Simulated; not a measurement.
# Pr3Ga3Mg3, PBE: a self-consistent calculation at fixed positions

Program: an electronic-structure code (development build), plane waves with its own PAW datasets. The cell is strained, with displaced atoms. It was generated, and needn't be a real material.

## Input

Lengths are in Å, energies in eV and positions fractional. Keys for the starting density, mixing and convergence are left out.

```yaml
crystal:
  lattice:
    - [3.731554, 6.515104, 0.011311]
    - [-3.797349, 6.55309, -0.065118]
    - [0.046303, -0.01882, 4.541328]
  atoms:
    - { symbol: Pr, position: [0.411916, 0.57318, 0.00421] }
    - { symbol: Pr, position: [0.59529, 0.990094, 0.978732] }
    - { symbol: Pr, position: [0.9481, 0.424208, 0.979761] }
    - { symbol: Ga, position: [0.962528, 0.007329, 0.007158] }
    - { symbol: Ga, position: [0.354981, 0.317622, 0.510943] }
    - { symbol: Ga, position: [0.637132, 0.697481, 0.510595] }
    - { symbol: Mg, position: [0.730346, 0.277044, 0.512635] }
    - { symbol: Mg, position: [0.285446, 0.968549, 0.501109] }
    - { symbol: Mg, position: [0.038934, 0.707229, 0.486983] }
kpoints:
  mp_grid: { grid: [3, 3, 4], shift: [0.5, 0.0, 0.0] }
magnetization:
  spin_polarized: false
scf:
  occupations: { method: fermi_dirac }
  lower_state_search: "off"
hamiltonian:
  pseudopotentials: { kind: paw }
  xc: pbe
basis:
  ecutwfc: 420
```

## Result

- Free energy: -37925.0942 eV per cell, -4213.8994 eV per atom (its zero depends on the PAW datasets)
- Energy extrapolated to zero smearing: -37924.3594 eV per cell
- Valence electrons: 108
- k-points at the start of the run: 19
- Spin: not polarised

Electrons near each atom are the smooth valence density's integral over a sphere (radii in Å: Pr 1.40, Ga 1.40, Mg 1.40). The spheres may overlap, only waves up to 11 Å⁻¹ are summed, and the values aren't ionic charges.

| Atom | Electrons |
|---|---|
| Pr 1 | 10.43 |
| Pr 2 | 10.45 |
| Pr 3 | 10.40 |
| Ga 4 | 11.97 |
| Ga 5 | 12.05 |
| Ga 6 | 12.18 |
| Mg 7 | 9.01 |
| Mg 8 | 9.00 |
| Mg 9 | 8.94 |

Long-wave Fourier components of the smooth valence density, as its integral over the cell times exp(-iG·r), in electrons:

| h k l | d, Å | Re | Im |
|---|---|---|---|
| 0 1 0 | 6.551 | -0.29 | 1.97 |
| 1 1 0 | 6.534 | 2.76 | 0.87 |
| 1 0 0 | 6.495 | -5.61 | 4.16 |
| 0 0 1 | 4.540 | -10.0 | 3.09 |
| 1 2 0 | 3.787 | 11.3 | -4.52 |
| 0 1 -1 | 3.770 | 6.03 | -1.29 |
| 1 -1 0 | 3.764 | 5.66 | -0.07 |
| 2 1 0 | 3.754 | 17.2 | 3.90 |
| 1 0 1 | 3.745 | 11.0 | 5.24 |
| 1 1 -1 | 3.743 | 7.57 | 3.44 |
| 1 1 1 | 3.715 | 9.48 | -0.90 |
| 1 0 -1 | 3.698 | 14.1 | 8.78 |
| 0 1 1 | 3.694 | 9.28 | -2.35 |
| 0 2 0 | 3.276 | 2.73 | 2.87 |

This state isn't known to be the ground state.
